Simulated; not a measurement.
# CO4, PBEsol: a self-consistent calculation at fixed positions

Program: an electronic-structure code (development build), plane waves with its own PAW datasets. The system is an isolated atom, molecule or cluster in a periodic box.

## Input

Lengths are in Å, energies in eV and positions fractional. Keys for the starting density, mixing and convergence are left out.

```yaml
crystal:
  lattice:
    - [11.711254, 0.0, 0.0]
    - [0.0, 11.711254, 0.0]
    - [0.0, 0.0, 11.711254]
  atoms:
    - { symbol: C, position: [0.5, 0.5, 0.5] }
    - { symbol: O, position: [0.557667493, 0.557667493, 0.557667493] }
    - { symbol: O, position: [0.557667493, 0.442332507, 0.442332507] }
    - { symbol: O, position: [0.442332507, 0.557667493, 0.442332507] }
    - { symbol: O, position: [0.442332507, 0.442332507, 0.557667493] }
kpoints:
  mp_grid: { grid: [1, 1, 1], shift: [0.0, 0.0, 0.0] }
magnetization:
  spin_polarized: false
scf:
  occupations: { method: gaussian, width: 0.1156 }
  lower_state_search: "off"
hamiltonian:
  pseudopotentials: { kind: paw }
  xc: pbesol
basis:
  ecutwfc: 420
```

## Result

- Free energy: -2473.5592 eV per cell, -494.7118 eV per atom (its zero depends on the PAW datasets)
- Energy extrapolated to zero smearing: -2473.4700 eV per cell
- Valence electrons: 28
- k-points at the start of the run: 1
- Spin: not polarised

Electrons near each atom are the smooth valence density's integral over a sphere (radii in Å: C 1.06, O 0.95). The spheres may overlap, only waves up to 11 Å⁻¹ are summed, and the values aren't ionic charges.

| Atom | Electrons |
|---|---|
| C 1 | 9.17 |
| O 2 | 5.91 |
| O 3 | 5.91 |
| O 4 | 5.91 |
| O 5 | 5.91 |

Long-wave Fourier components of the smooth valence density, as its integral over the cell times exp(-iG·r), in electrons:

| h k l | d, Å | Re | Im |
|---|---|---|---|
| 0 0 1 | 11.711 | -25.7 | 0.00 |
| 0 1 0 | 11.711 | -25.7 | 0.00 |
| 1 0 0 | 11.711 | -25.7 | 0.00 |
| 0 1 1 | 8.281 | 23.6 | 0.00 |
| 0 1 -1 | 8.281 | 23.6 | 0.00 |
| 1 0 1 | 8.281 | 23.6 | 0.00 |
| 1 0 -1 | 8.281 | 23.6 | 0.00 |
| 1 1 0 | 8.281 | 23.6 | 0.00 |
| 1 -1 0 | 8.281 | 23.6 | 0.00 |
| 1 1 1 | 6.761 | -21.7 | -1.04 |
| 1 1 -1 | 6.761 | -21.7 | 1.04 |
| 1 -1 1 | 6.761 | -21.7 | 1.04 |
| 1 -1 -1 | 6.761 | -21.7 | -1.04 |
| 0 0 2 | 5.856 | 19.6 | 0.00 |

This state isn't known to be the ground state.
